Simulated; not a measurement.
# O2ErTl, PBE with spin-orbit coupling: a self-consistent calculation at fixed positions

Program: an electronic-structure code (development build), plane waves with its own PAW datasets. The cell is a known structure type with other elements put in, then strained and with its atoms displaced. It was generated, and needn't be a real material.

## Input

Lengths are in Å, energies in eV and positions fractional. Keys for the starting density, mixing and convergence are left out.

```yaml
crystal:
  lattice:
    - [3.283149, 0.041017, 0.032027]
    - [-1.606053, 2.816452, 0.00814]
    - [-1.569703, 0.977422, 6.213657]
  atoms:
    - { symbol: O, position: [0.188927, 0.796046, 0.662058] }
    - { symbol: O, position: [0.754871, 0.170205, 0.334307] }
    - { symbol: Er, position: [0.507328, 0.499425, 0.484213], spin: 3, spin_axis: [0.99987, 0.01249, 0.00975] }
    - { symbol: Tl, position: [0.047702, 0.052688, 0.989966] }
kpoints:
  mp_grid: { grid: [6, 6, 3], shift: [0.5, 0.0, 0.5] }
magnetization:
  noncollinear: true
  spin_orbit: true
scf:
  occupations: { method: fermi_dirac }
hamiltonian:
  pseudopotentials: { kind: paw_fr }
  xc: pbe
basis:
  ecutwfc: 420
```

## Result

- Free energy: -24718.8624 eV per cell, -6179.7156 eV per atom (its zero depends on the PAW datasets)
- Energy extrapolated to zero smearing: -24718.8454 eV per cell
- Valence electrons: 47
- k-points at the start of the run: 108
- Spin: spinor wavefunctions
- Total spin moment of the cell: about (2.7, -0.3, 0.1) μB

Electrons near each atom are the smooth valence density's integral over a sphere (radii in Å: O 0.95, Er 1.40, Tl 1.40). The spheres may overlap, only waves up to 11 Å⁻¹ are summed, and the values aren't ionic charges. The spin moments are the program's own, under a smooth weight round each atom that overlaps its neighbours', so an atom can show some of a neighbour's spin and they needn't add up to the total.

| Atom | Electrons | Spin moment (x, y, z), μB |
|---|---|---|
| O 1 | 5.72 | 0.15, -0.02, 0.01 |
| O 2 | 5.80 | 0.20, -0.02, 0.01 |
| Er 3 | 20.59 | 2.51, -0.32, 0.08 |
| Tl 4 | 11.25 | 0.00, 0.00, 0.00 |

Long-wave Fourier components of the smooth valence density, as its integral over the cell times exp(-iG·r), in electrons:

| h k l | d, Å | Re | Im |
|---|---|---|---|
| 0 0 1 | 6.220 | -14.3 | -1.30 |
| 0 0 2 | 3.110 | 17.3 | 3.71 |
| 1 0 0 | 2.849 | -5.91 | -0.94 |
| 0 1 0 | 2.797 | -4.37 | -1.77 |
| 1 -1 -1 | 2.776 | -7.74 | 1.79 |
| 0 1 1 | 2.726 | 11.0 | -1.23 |
| 1 0 -1 | 2.725 | 11.3 | -5.45 |
| 1 -1 0 | 2.697 | 12.6 | -0.96 |
| 1 0 1 | 2.473 | 23.5 | 0.46 |
| 0 1 -1 | 2.406 | 21.5 | -2.72 |
| 1 -1 -2 | 2.399 | 23.8 | -3.15 |
| 0 1 2 | 2.276 | -2.18 | -2.72 |
| 1 -1 1 | 2.254 | -0.37 | 0.40 |
| 1 0 -2 | 2.249 | -1.49 | 1.67 |

This state isn't known to be the ground state. An open f shell has many self-consistent states, and a run often ends in a higher one.
